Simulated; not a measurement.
# Cr6Ir2, PBE: a self-consistent calculation at fixed positions

Program: an electronic-structure code (development build), plane waves with its own PAW datasets. The cell is a known structure type with other elements put in, at an estimated volume. It was generated, and needn't be a real material.

## Input

Lengths are in Å, energies in eV and positions fractional. Keys for the starting density, mixing and convergence are left out.

```yaml
crystal:
  lattice:
    - [4.623441, 0.0, 0.0]
    - [0.0, 4.623441, 0.0]
    - [0.0, 0.0, 4.623441]
  atoms:
    - { symbol: Cr, position: [0.25, 0.0, 0.5] }
    - { symbol: Cr, position: [0.5, 0.75, 0.0] }
    - { symbol: Cr, position: [0.75, 0.0, 0.5] }
    - { symbol: Cr, position: [0.5, 0.25, 0.0] }
    - { symbol: Cr, position: [0.0, 0.5, 0.75] }
    - { symbol: Cr, position: [0.0, 0.5, 0.25] }
    - { symbol: Ir, position: [0.0, 0.0, 0.0] }
    - { symbol: Ir, position: [0.5, 0.5, 0.5] }
kpoints:
  mp_grid: { grid: [4, 4, 4], shift: [0.0, 0.0, 0.0] }
magnetization:
  spin_polarized: false
scf:
  occupations: { method: fermi_dirac }
  lower_state_search: "off"
hamiltonian:
  pseudopotentials: { kind: paw }
  xc: pbe
basis:
  ecutwfc: 420
```

## Result

- Free energy: -44137.6370 eV per cell, -5517.2046 eV per atom (its zero depends on the PAW datasets)
- Energy extrapolated to zero smearing: -44137.4258 eV per cell
- Valence electrons: 118
- k-points at the start of the run: 10
- Spin: not polarised

Electrons near each atom are the smooth valence density's integral over a sphere (radii in Å: Cr 1.40, Ir 1.40). The spheres may overlap, only waves up to 11 Å⁻¹ are summed, and the values aren't ionic charges.

| Atom | Electrons |
|---|---|
| Cr 1 | 13.96 |
| Cr 2 | 13.96 |
| Cr 3 | 13.96 |
| Cr 4 | 13.96 |
| Cr 5 | 13.96 |
| Cr 6 | 13.96 |
| Ir 7 | 16.40 |
| Ir 8 | 16.40 |

Long-wave Fourier components of the smooth valence density, as its integral over the cell times exp(-iG·r), in electrons:

| h k l | d, Å | Re | Im |
|---|---|---|---|
| 0 1 1 | 3.269 | 1.60 | 0.00 |
| 0 1 -1 | 3.269 | 1.60 | 0.00 |
| 1 0 1 | 3.269 | 1.60 | 0.00 |
| 1 0 -1 | 3.269 | 1.60 | 0.00 |
| 1 1 0 | 3.269 | 1.60 | 0.00 |
| 1 -1 0 | 3.269 | 1.60 | 0.00 |
| 0 0 2 | 2.312 | 29.7 | 0.00 |
| 0 2 0 | 2.312 | 29.7 | 0.00 |
| 2 0 0 | 2.312 | 29.7 | 0.00 |
| 0 1 2 | 2.068 | 27.1 | 0.00 |
| 0 1 -2 | 2.068 | 27.1 | 0.00 |
| 0 2 1 | 2.068 | -27.1 | 0.00 |
| 0 2 -1 | 2.068 | -27.1 | 0.00 |
| 1 0 2 | 2.068 | -27.1 | 0.00 |

This state isn't known to be the ground state.
